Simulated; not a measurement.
# TeCo3O6, PBE: a self-consistent calculation at fixed positions

Program: an electronic-structure code (development build), plane waves with its own PAW datasets. The cell is a known structure type with other elements put in, then strained and with its atoms displaced. It was generated, and needn't be a real material.

## Input

Lengths are in Å, energies in eV and positions fractional. Keys for the starting density, mixing and convergence are left out.

```yaml
crystal:
  lattice:
    - [2.543756, 4.496379, -0.02706]
    - [-2.513433, 4.478872, -0.133126]
    - [-2.428265, 1.404043, 4.509228]
  atoms:
    - { symbol: Te, position: [0.69595, 0.571612, 0.124385] }
    - { symbol: Co, position: [0.505484, 0.960939, 0.530309] }
    - { symbol: Co, position: [0.215848, 0.566087, 0.624295] }
    - { symbol: Co, position: [0.997444, 0.964731, 0.02612] }
    - { symbol: O, position: [0.90026, 0.494531, 0.835174] }
    - { symbol: O, position: [0.585583, 0.098277, 0.847456] }
    - { symbol: O, position: [0.329125, 0.7648, 0.874673] }
    - { symbol: O, position: [0.440422, 0.736759, 0.333968] }
    - { symbol: O, position: [0.819597, 0.117406, 0.34037] }
    - { symbol: O, position: [0.132217, 0.454258, 0.348609] }
kpoints:
  mp_grid: { grid: [4, 5, 4], shift: [0.0, 0.0, 0.0] }
magnetization:
  spin_polarized: false
scf:
  occupations: { method: fermi_dirac }
  lower_state_search: "off"
hamiltonian:
  pseudopotentials: { kind: paw }
  xc: pbe
basis:
  ecutwfc: 420
```

## Result

- Free energy: -25753.0155 eV per cell, -2575.3016 eV per atom (its zero depends on the PAW datasets)
- Energy extrapolated to zero smearing: -25752.8591 eV per cell
- Valence electrons: 103
- k-points at the start of the run: 42
- Spin: not polarised

Electrons near each atom are the smooth valence density's integral over a sphere (radii in Å: Te 1.40, Co 1.39, O 0.95). The spheres may overlap, only waves up to 11 Å⁻¹ are summed, and the values aren't ionic charges.

| Atom | Electrons |
|---|---|
| Te 1 | 15.60 |
| Co 2 | 16.83 |
| Co 3 | 16.93 |
| Co 4 | 16.94 |
| O 5 | 5.72 |
| O 6 | 5.65 |
| O 7 | 5.86 |
| O 8 | 5.80 |
| O 9 | 5.79 |
| O 10 | 5.64 |

Long-wave Fourier components of the smooth valence density, as its integral over the cell times exp(-iG·r), in electrons:

| h k l | d, Å | Re | Im |
|---|---|---|---|
| 0 0 1 | 4.584 | -0.86 | 1.49 |
| 1 1 0 | 4.310 | 2.23 | 1.55 |
| 1 0 0 | 4.230 | -2.66 | -2.21 |
| 0 1 1 | 4.117 | 1.84 | 0.06 |
| 0 1 0 | 3.793 | 2.54 | 18.7 |
| 1 1 1 | 3.696 | 6.99 | -18.5 |
| 1 0 -1 | 3.686 | 5.34 | 19.3 |
| 1 1 -1 | 2.777 | 32.2 | -4.61 |
| 1 0 1 | 2.738 | 29.2 | 11.8 |
| 0 1 2 | 2.638 | 30.6 | 14.4 |
| 2 1 0 | 2.583 | 33.2 | 7.89 |
| 1 2 1 | 2.565 | 31.3 | 12.0 |
| 1 -1 -1 | 2.527 | 27.4 | -4.32 |
| 0 1 -1 | 2.389 | 4.78 | 2.08 |

This state isn't known to be the ground state.
